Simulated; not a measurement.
# O2Tb2Br2, PBE: a self-consistent calculation at fixed positions

Program: an electronic-structure code (development build), plane waves with its own PAW datasets. The cell is a known structure type with other elements put in, at an estimated volume. It was generated, and needn't be a real material.

## Input

Lengths are in Å, energies in eV and positions fractional. Keys for the starting density, mixing and convergence are left out.

```yaml
crystal:
  lattice:
    - [4.06011952, 0.0, 0.0]
    - [0.0, 4.06011952, 0.0]
    - [0.0, 0.0, 7.21625486]
  atoms:
    - { symbol: O, position: [0.0, 0.0, 0.0] }
    - { symbol: O, position: [0.5, 0.5, 0.0] }
    - { symbol: Tb, position: [0.5, 0.0, 0.1622], spin: 6.0 }
    - { symbol: Tb, position: [0.0, 0.5, 0.8378], spin: -6.0 }
    - { symbol: Br, position: [0.5, 0.0, 0.6349] }
    - { symbol: Br, position: [0.0, 0.5, 0.3651] }
kpoints:
  mp_grid: { grid: [5, 5, 3], shift: [0.5, 0.5, 0.5] }
magnetization:
  spin_polarized: true
scf:
  occupations: { method: fermi_dirac }
hamiltonian:
  pseudopotentials: { kind: paw }
  xc: pbe
basis:
  ecutwfc: 420
```

## Result

- Free energy: -26600.5171 eV per cell, -4433.4195 eV per atom (its zero depends on the PAW datasets)
- Energy extrapolated to zero smearing: -26600.3746 eV per cell
- Valence electrons: 64
- k-points at the start of the run: 38 (the crystal's symmetry wasn't imposed)
- Spin: collinear
- Total spin moment of the cell: about 0.0 μB

Electrons near each atom are the smooth valence density's integral over a sphere (radii in Å: O 0.95, Tb 1.40, Br 1.40). The spheres may overlap, only waves up to 11 Å⁻¹ are summed, and the values aren't ionic charges. The spin moments are the program's own, from other spheres that don't overlap.

| Atom | Electrons | Spin moment, μB |
|---|---|---|
| O 1 | 5.68 | 0.00 |
| O 2 | 5.68 | 0.00 |
| Tb 3 | 16.68 | 5.83 |
| Tb 4 | 16.68 | -5.83 |
| Br 5 | 6.12 | 0.00 |
| Br 6 | 6.12 | 0.00 |

Long-wave Fourier components of the smooth valence density, as its integral over the cell times exp(-iG·r), in electrons:

| h k l | d, Å | Re | Im |
|---|---|---|---|
| 0 0 1 | 7.216 | 21.4 | 0.00 |
| 0 0 2 | 3.608 | -2.57 | 0.00 |
| 0 1 1 | 3.538 | 0.00 | -16.3 |
| 0 1 -1 | 3.538 | 0.00 | 16.3 |
| 1 0 1 | 3.538 | 0.00 | 16.3 |
| 1 0 -1 | 3.538 | 0.00 | -16.3 |
| 1 1 0 | 2.871 | -18.6 | 0.00 |
| 1 -1 0 | 2.871 | -18.6 | 0.00 |
| 0 1 2 | 2.697 | 0.00 | -23.5 |
| 0 1 -2 | 2.697 | 0.00 | 23.5 |
| 1 0 2 | 2.697 | 0.00 | 23.5 |
| 1 0 -2 | 2.697 | 0.00 | -23.5 |
| 1 1 1 | 2.668 | 0.37 | 0.00 |
| 1 1 -1 | 2.668 | 0.37 | 0.00 |

This state isn't known to be the ground state. An open f shell has many self-consistent states, and a run often ends in a higher one.
